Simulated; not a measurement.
# Bi2O4ISm, PBE: a self-consistent calculation at fixed positions

Program: an electronic-structure code (development build), plane waves with its own PAW datasets. The cell is strained, with displaced atoms. It was generated, and needn't be a real material.

## Input

Lengths are in Å, energies in eV and positions fractional. Keys for the starting density, mixing and convergence are left out.

```yaml
crystal:
  lattice:
    - [3.972342, 0.057261, -0.01603]
    - [0.057261, 4.180197, -0.026624]
    - [-0.039059, -0.064871, 9.619745]
  atoms:
    - { symbol: Bi, position: [0.445177, 0.538898, 0.724324] }
    - { symbol: Bi, position: [0.562743, 0.509581, 0.262319] }
    - { symbol: O, position: [0.514975, 0.011077, 0.876549] }
    - { symbol: O, position: [0.007956, 0.494299, 0.874514] }
    - { symbol: O, position: [0.419323, 0.94302, 0.152816] }
    - { symbol: O, position: [0.097857, 0.493088, 0.13519] }
    - { symbol: I, position: [0.980227, 0.998082, 0.491085] }
    - { symbol: Sm, position: [0.990361, 0.091957, 0.006912] }
kpoints:
  mp_grid: { grid: [5, 4, 2], shift: [0.5, 0.5, 0.5] }
magnetization:
  spin_polarized: false
scf:
  occupations: { method: fermi_dirac }
  lower_state_search: "off"
hamiltonian:
  pseudopotentials: { kind: paw }
  xc: pbe
basis:
  ecutwfc: 420
```

## Result

- Free energy: -42817.5225 eV per cell, -5352.1903 eV per atom (its zero depends on the PAW datasets)
- Energy extrapolated to zero smearing: -42817.1530 eV per cell
- Valence electrons: 87
- k-points at the start of the run: 20
- Spin: not polarised

Electrons near each atom are the smooth valence density's integral over a sphere (radii in Å: Bi 1.40, O 0.95, I 1.40, Sm 1.40). The spheres may overlap, only waves up to 11 Å⁻¹ are summed, and the values aren't ionic charges.

| Atom | Electrons |
|---|---|
| Bi 1 | 12.50 |
| Bi 2 | 12.69 |
| O 3 | 5.55 |
| O 4 | 5.60 |
| O 5 | 5.60 |
| O 6 | 5.65 |
| I 7 | 15.09 |
| Sm 8 | 13.90 |

Long-wave Fourier components of the smooth valence density, as its integral over the cell times exp(-iG·r), in electrons:

| h k l | d, Å | Re | Im |
|---|---|---|---|
| 0 0 1 | 9.619 | 11.1 | -2.63 |
| 0 0 2 | 4.809 | 1.47 | -0.90 |
| 0 1 0 | 4.179 | 1.65 | -1.82 |
| 1 0 0 | 3.971 | 4.30 | -2.58 |
| 0 1 -1 | 3.851 | -1.18 | -5.02 |
| 0 1 1 | 3.815 | -1.80 | -6.64 |
| 1 0 -1 | 3.681 | -1.62 | -3.21 |
| 1 0 1 | 3.660 | 3.31 | -4.36 |
| 0 0 3 | 3.206 | -10.6 | 0.68 |
| 0 1 -2 | 3.175 | 31.2 | -9.94 |
| 0 1 2 | 3.134 | 34.7 | -5.33 |
| 1 0 -2 | 3.074 | 40.6 | 0.72 |
| 1 0 2 | 3.050 | 27.6 | 4.03 |
| 1 1 0 | 2.920 | 16.0 | -5.64 |

This state isn't known to be the ground state.
